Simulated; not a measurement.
# TeY, a composed functional: a self-consistent calculation at fixed positions

Program: an electronic-structure code (development build), plane waves with its own PAW datasets. The cell is a known structure type with other elements put in, at an estimated volume. It was generated, and needn't be a real material.

## Input

Lengths are in Å, energies in eV and positions fractional. Keys for the starting density, mixing and convergence are left out.

```yaml
crystal:
  lattice:
    - [3.986392, 0.0, 0.0]
    - [0.0, 3.986392, 0.0]
    - [0.0, 0.0, 3.986392]
  atoms:
    - { symbol: Te, position: [0.0, 0.0, 0.0] }
    - { symbol: "Y", position: [0.5, 0.5, 0.5] }
kpoints:
  mp_grid: { grid: [3, 3, 3], shift: [0, 0, 0] }
magnetization:
  spin_polarized: false
scf:
  occupations: { method: fermi_dirac, width: 0.0367 }
hamiltonian:
  pseudopotentials: { kind: paw }
  xc:
    exchange: pbe
    correlation: pbe
    exx: [{ coeff: 0.293, omega: 1.006 }, { coeff: 0.044 }]
basis:
  ecutwfc: 420
```

## Result

The hybrid ran on the mesh above. Its free energy and density were then corrected to a 5×5×5 mesh, by adding the change that a PBE run showed between the two meshes.

- Free energy: -10837.9080 eV per cell, -5418.9540 eV per atom (its zero depends on the PAW datasets)
- Valence electrons: 27
- k-points at the start of the run: 4
- Spin: not polarised

Electrons near each atom are the smooth valence density's integral over a sphere (radii in Å: Te 1.40, Y 1.40). The spheres may overlap, only waves up to 11 Å⁻¹ are summed, and the values aren't ionic charges.

| Atom | Electrons |
|---|---|
| Te 1 | 14.12 |
| Y 2 | 8.69 |

Long-wave Fourier components of the smooth valence density, as its integral over the cell times exp(-iG·r), in electrons:

| h k l | d, Å | Re | Im |
|---|---|---|---|
| 0 0 1 | 3.986 | 4.82 | 0.00 |
| 0 1 0 | 3.986 | 4.82 | 0.00 |
| 1 0 0 | 3.986 | 4.82 | 0.00 |
| 0 1 1 | 2.819 | 13.6 | 0.00 |
| 0 1 -1 | 2.819 | 13.6 | 0.00 |
| 1 0 1 | 2.819 | 13.6 | 0.00 |
| 1 0 -1 | 2.819 | 13.6 | 0.00 |
| 1 1 0 | 2.819 | 13.6 | 0.00 |
| 1 -1 0 | 2.819 | 13.6 | 0.00 |
| 1 1 1 | 2.301 | 3.42 | 0.00 |
| 1 1 -1 | 2.301 | 3.42 | 0.00 |
| 1 -1 1 | 2.301 | 3.42 | 0.00 |
| 1 -1 -1 | 2.301 | 3.42 | 0.00 |
| 0 0 2 | 1.993 | 8.76 | 0.00 |

This state isn't known to be the ground state.
